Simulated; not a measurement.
# K2TmH4, r2SCAN +U: a self-consistent calculation at fixed positions

Program: an electronic-structure code (development build), plane waves with its own PAW datasets. The cell is a known structure type with other elements put in, at an estimated volume. It was generated, and needn't be a real material.

## Input

Lengths are in Å, energies in eV and positions fractional. Keys for the starting density, mixing and convergence are left out.

```yaml
crystal:
  lattice:
    - [0.0, 4.40306677, 0.0]
    - [4.40306677, 0.0, 0.0]
    - [2.20153339, 2.20153339, -7.26012685]
  atoms:
    - { symbol: K, position: [0.35, 0.35, 0.3] }
    - { symbol: K, position: [0.65, 0.65, 0.7] }
    - { symbol: Tm, position: [0.0, 0.0, 0.0] }
    - { symbol: H, position: [0.15, 0.15, 0.7] }
    - { symbol: H, position: [0.85, 0.85, 0.3] }
    - { symbol: H, position: [0.0, 0.5, 0.0] }
    - { symbol: H, position: [0.5, 0.0, 0.0] }
kpoints:
  mp_grid: { grid: [4, 4, 3], shift: [0.5, 0.5, 0.5] }
magnetization:
  spin_polarized: true
scf:
  occupations: { method: fermi_dirac }
hamiltonian:
  pseudopotentials: { kind: paw }
  xc: r2scan
  hubbard:
    projectors: all-electron-ortho-atomic
    sites: [{ species: Tm, l: f, u_eff: 5.79 }]
basis:
  ecutwfc: 500
```

## Result

- Free energy: -16073.7276 eV per cell, -2296.2468 eV per atom (its zero depends on the PAW datasets)
- Energy extrapolated to zero smearing: -16073.7265 eV per cell
- Valence electrons: 45
- k-points at the start of the run: 16
- Spin: collinear
- Total spin moment of the cell: about 1.0 μB

Electrons near each atom are the smooth valence density's integral over a sphere (radii in Å: K 1.40, Tm 1.40, H 0.66). The spheres may overlap, only waves up to 11 Å⁻¹ are summed, and the values aren't ionic charges. The spin moments are the program's own, from other spheres that don't overlap.

| Atom | Electrons | Spin moment, μB |
|---|---|---|
| K 1 | 7.81 | 0.00 |
| K 2 | 7.81 | 0.00 |
| Tm 3 | 20.97 | 1.02 |
| H 4 | 0.63 | 0.00 |
| H 5 | 0.63 | 0.00 |
| H 6 | 0.67 | 0.00 |
| H 7 | 0.67 | 0.00 |

Eigenvalues of the Hubbard occupation matrices (spin up; spin down):

- Tm 3 4f: 0.99 0.99 0.99 1.00 1.00 1.00 1.00; 0.00 0.98 0.99 0.99 1.00 1.00 1.00

Long-wave Fourier components of the smooth valence density, as its integral over the cell times exp(-iG·r), in electrons:

| h k l | d, Å | Re | Im |
|---|---|---|---|
| 0 0 1 | 7.260 | 17.8 | 0.00 |
| 0 1 0 | 4.214 | 12.2 | 0.00 |
| 1 0 0 | 4.214 | 12.2 | 0.00 |
| 0 1 1 | 4.214 | 12.2 | 0.00 |
| 1 0 1 | 4.214 | 12.2 | 0.00 |
| 0 0 2 | 3.630 | 8.33 | 0.00 |
| 0 1 2 | 3.257 | 25.2 | 0.00 |
| 0 1 -1 | 3.257 | 25.2 | 0.00 |
| 1 0 2 | 3.257 | 25.2 | 0.00 |
| 1 0 -1 | 3.257 | 25.2 | 0.00 |
| 1 1 1 | 3.113 | 26.7 | 0.00 |
| 1 -1 0 | 3.113 | 26.7 | 0.00 |
| 1 1 2 | 2.861 | 10.4 | 0.00 |
| 1 1 0 | 2.861 | 10.4 | 0.00 |

This state isn't known to be the ground state. An open f shell has many self-consistent states, and a run often ends in a higher one.
